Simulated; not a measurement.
# Mo2K6, a composed functional: a self-consistent calculation at fixed positions

Program: an electronic-structure code (development build), plane waves with its own PAW datasets. The cell is a known structure type with other elements put in, at an estimated volume. It was generated, and needn't be a real material.

## Input

Lengths are in Å, energies in eV and positions fractional. Keys for the starting density, mixing and convergence are left out.

```yaml
crystal:
  lattice:
    - [5.70639, 0.0, 0.0]
    - [-2.853195, 4.94188, 0.0]
    - [0.0, 0.0, 10.088329]
  atoms:
    - { symbol: Mo, position: [0.3333, 0.6667, 0.25] }
    - { symbol: Mo, position: [0.6666, 0.3333, 0.75] }
    - { symbol: K, position: [0.0, 0.0, 0.25] }
    - { symbol: K, position: [0.0, 0.0, 0.75] }
    - { symbol: K, position: [0.3333, 0.6667, 0.583] }
    - { symbol: K, position: [0.6666, 0.3333, 0.083] }
    - { symbol: K, position: [0.3333, 0.6667, 0.917] }
    - { symbol: K, position: [0.6667, 0.3334, 0.417] }
kpoints:
  mp_grid: { grid: [4, 4, 2], shift: [0.0, 0.0, 0.0] }
magnetization:
  spin_polarized: false
scf:
  occupations: { method: fermi_dirac }
  lower_state_search: "off"
hamiltonian:
  pseudopotentials: { kind: paw }
  xc: { exchange: r2scan, correlation: pbesol }
basis:
  ecutwfc: 500
```

## Result

- Free energy: -19209.6568 eV per cell, -2401.2071 eV per atom (its zero depends on the PAW datasets)
- Energy extrapolated to zero smearing: -19209.4223 eV per cell
- Valence electrons: 82
- k-points at the start of the run: 20
- Spin: not polarised

Electrons near each atom are the smooth valence density's integral over a sphere (radii in Å: Mo 1.40, K 1.40). The spheres may overlap, only waves up to 11 Å⁻¹ are summed, and the values aren't ionic charges.

| Atom | Electrons |
|---|---|
| Mo 1 | 12.38 |
| Mo 2 | 12.38 |
| K 3 | 7.90 |
| K 4 | 7.90 |
| K 5 | 7.88 |
| K 6 | 7.89 |
| K 7 | 7.89 |
| K 8 | 7.88 |

Long-wave Fourier components of the smooth valence density, as its integral over the cell times exp(-iG·r), in electrons:

| h k l | d, Å | Re | Im |
|---|---|---|---|
| 0 0 2 | 5.044 | -22.5 | 0.00 |
| 0 1 0 | 4.942 | -11.2 | 0.00 |
| 1 0 0 | 4.942 | -11.2 | -0.01 |
| 1 -1 0 | 4.942 | -11.2 | -0.01 |
| 0 1 1 | 4.438 | 6.96 | 0.00 |
| 0 1 -1 | 4.438 | -6.96 | 0.00 |
| 1 0 1 | 4.438 | -6.96 | -0.01 |
| 1 0 -1 | 4.438 | 6.95 | 0.00 |
| 1 -1 1 | 4.438 | 6.96 | 0.00 |
| 1 -1 -1 | 4.438 | -6.96 | 0.00 |
| 0 1 2 | 3.530 | -8.20 | 0.00 |
| 0 1 -2 | 3.530 | -8.19 | 0.00 |
| 1 0 2 | 3.530 | -8.19 | 0.00 |
| 1 0 -2 | 3.530 | -8.19 | 0.00 |

This state isn't known to be the ground state.
